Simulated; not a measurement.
# Li2CoS2, r2SCAN0: a self-consistent calculation at fixed positions

Program: an electronic-structure code (development build), plane waves with its own PAW datasets. The cell is a known structure type with other elements put in, at an estimated volume. It was generated, and needn't be a real material.

## Input

Lengths are in Å, energies in eV and positions fractional. Keys for the starting density, mixing and convergence are left out.

```yaml
crystal:
  lattice:
    - [1.79942749, 3.11669844, 0.0]
    - [-1.79942749, 3.11669844, 0.0]
    - [0.0, 0.0, 5.97331046]
  atoms:
    - { symbol: Li, position: [0.6667, 0.6666, 0.391], spin: 0.0 }
    - { symbol: Li, position: [0.3333, 0.3334, 0.609], spin: 0.0 }
    - { symbol: Co, position: [0.0, 0.0, 0.0], spin: 3.0 }
    - { symbol: S, position: [0.3333, 0.3334, 0.249], spin: 0.0 }
    - { symbol: S, position: [0.6667, 0.6666, 0.751], spin: 0.0 }
kpoints:
  mp_grid: { grid: [4, 4, 2], shift: [0, 0, 0] }
magnetization:
  spin_polarized: true
scf:
  occupations: { method: fermi_dirac, width: 0.0119 }
hamiltonian:
  pseudopotentials: { kind: paw }
  xc: r2scan0
basis:
  ecutwfc: 500
```

## Result

The hybrid ran on the mesh above. Its free energy and density were then corrected to a 6×6×3 mesh, by adding the change that an r2SCAN run showed between the two meshes.

- Free energy: -7355.8989 eV per cell, -1471.1798 eV per atom (its zero depends on the PAW datasets)
- Valence electrons: 35
- Spin: collinear
- Total spin moment of the cell: about 3.0 μB

Electrons near each atom are the smooth valence density's integral over a sphere (radii in Å: Li 1.40, Co 1.39, S 1.32). The spheres may overlap, only waves up to 11 Å⁻¹ are summed, and the values aren't ionic charges. The spin moments are the program's own, from other spheres that don't overlap.

| Atom | Electrons | Spin moment, μB |
|---|---|---|
| Li 1 | 3.72 | 0.01 |
| Li 2 | 3.72 | 0.01 |
| Co 3 | 16.00 | 2.70 |
| S 4 | 5.60 | 0.08 |
| S 5 | 5.60 | 0.08 |

Long-wave Fourier components of the smooth valence density, as its integral over the cell times exp(-iG·r), in electrons:

| h k l | d, Å | Re | Im |
|---|---|---|---|
| 0 0 1 | 5.973 | 11.5 | 0.00 |
| 0 1 0 | 3.117 | 7.83 | 0.00 |
| 1 1 0 | 3.117 | 7.85 | 0.00 |
| 1 0 0 | 3.117 | 7.84 | 0.00 |
| 0 0 2 | 2.987 | 7.73 | 0.00 |
| 0 1 1 | 2.763 | 11.3 | 0.00 |
| 0 1 -1 | 2.763 | 15.4 | 0.00 |
| 1 0 1 | 2.763 | 11.3 | 0.00 |
| 1 0 -1 | 2.763 | 15.4 | 0.00 |
| 1 1 1 | 2.763 | 15.4 | 0.00 |
| 1 1 -1 | 2.763 | 11.3 | 0.00 |
| 0 1 2 | 2.156 | 8.28 | 0.00 |
| 0 1 -2 | 2.156 | 13.6 | 0.00 |
| 1 1 2 | 2.156 | 13.5 | 0.00 |

This state isn't known to be the ground state. A hybrid can settle in a wrong state on a partly filled d or f shell, so these values are doubtful.
